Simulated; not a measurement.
# ReO6Ba2Eu, PBE: a self-consistent calculation at fixed positions

Program: an electronic-structure code (development build), plane waves with its own PAW datasets. The cell is a known structure type with other elements put in, then strained and with its atoms displaced. It was generated, and needn't be a real material.

## Input

Lengths are in Å, energies in eV and positions fractional. Keys for the starting density, mixing and convergence are left out.

```yaml
crystal:
  lattice:
    - [-0.002276, 4.218403, 4.230701]
    - [4.192196, 0.040863, 4.187563]
    - [4.211076, 4.194145, 0.021983]
  atoms:
    - { symbol: Re, position: [0.992919, 0.999712, 0.004125] }
    - { symbol: O, position: [0.759667, 0.215677, 0.243672] }
    - { symbol: O, position: [0.215838, 0.759252, 0.258159] }
    - { symbol: O, position: [0.217486, 0.754093, 0.786284] }
    - { symbol: O, position: [0.761776, 0.229296, 0.763361] }
    - { symbol: O, position: [0.248664, 0.213729, 0.766965] }
    - { symbol: O, position: [0.772345, 0.748237, 0.235124] }
    - { symbol: Ba, position: [0.245354, 0.243376, 0.25563] }
    - { symbol: Ba, position: [0.746883, 0.743816, 0.748165] }
    - { symbol: Eu, position: [0.495641, 0.503095, 0.491553] }
kpoints:
  mp_grid: { grid: [4, 4, 4], shift: [0.0, 0.5, 0.5] }
magnetization:
  spin_polarized: false
scf:
  occupations: { method: fermi_dirac }
  lower_state_search: "off"
hamiltonian:
  pseudopotentials: { kind: paw }
  xc: pbe
basis:
  ecutwfc: 420
```

## Result

- Free energy: -34942.5688 eV per cell, -3494.2569 eV per atom (its zero depends on the PAW datasets)
- Energy extrapolated to zero smearing: -34942.1790 eV per cell
- Valence electrons: 88
- k-points at the start of the run: 32
- Spin: not polarised

Electrons near each atom are the smooth valence density's integral over a sphere (radii in Å: Re 1.40, O 0.95, Ba 1.40, Eu 1.40). The spheres may overlap, only waves up to 11 Å⁻¹ are summed, and the values aren't ionic charges.

| Atom | Electrons |
|---|---|
| Re 1 | 14.40 |
| O 2 | 5.73 |
| O 3 | 5.72 |
| O 4 | 5.71 |
| O 5 | 5.70 |
| O 6 | 5.70 |
| O 7 | 5.71 |
| Ba 8 | 7.37 |
| Ba 9 | 7.38 |
| Eu 10 | 15.14 |

Long-wave Fourier components of the smooth valence density, as the integral over the cell of the density times exp(-iG·r), in electrons:

| h k l | d, Å | Re | Im |
|---|---|---|---|
| 1 0 0 | 4.871 | 2.10 | 0.30 |
| 1 1 1 | 4.868 | 1.41 | -0.37 |
| 0 0 1 | 4.834 | 0.65 | -1.12 |
| 0 1 0 | 4.805 | 1.74 | 0.59 |
| 0 1 1 | 4.203 | 22.6 | 0.70 |
| 1 1 0 | 4.198 | 22.3 | 2.19 |
| 1 0 1 | 4.185 | 22.4 | 0.01 |
| 2 1 1 | 2.987 | 15.6 | 2.40 |
| 1 0 -1 | 2.978 | 15.7 | 0.88 |
| 1 1 2 | 2.972 | 15.5 | 2.14 |
| 1 2 1 | 2.962 | 15.8 | -1.07 |
| 1 -1 0 | 2.960 | 15.5 | -1.08 |
| 0 1 -1 | 2.941 | 15.2 | -0.47 |
| 2 1 0 | 2.544 | -0.97 | 0.85 |

This state isn't known to be the ground state. Spin polarisation was switched off, and a magnetic state may lie much lower.
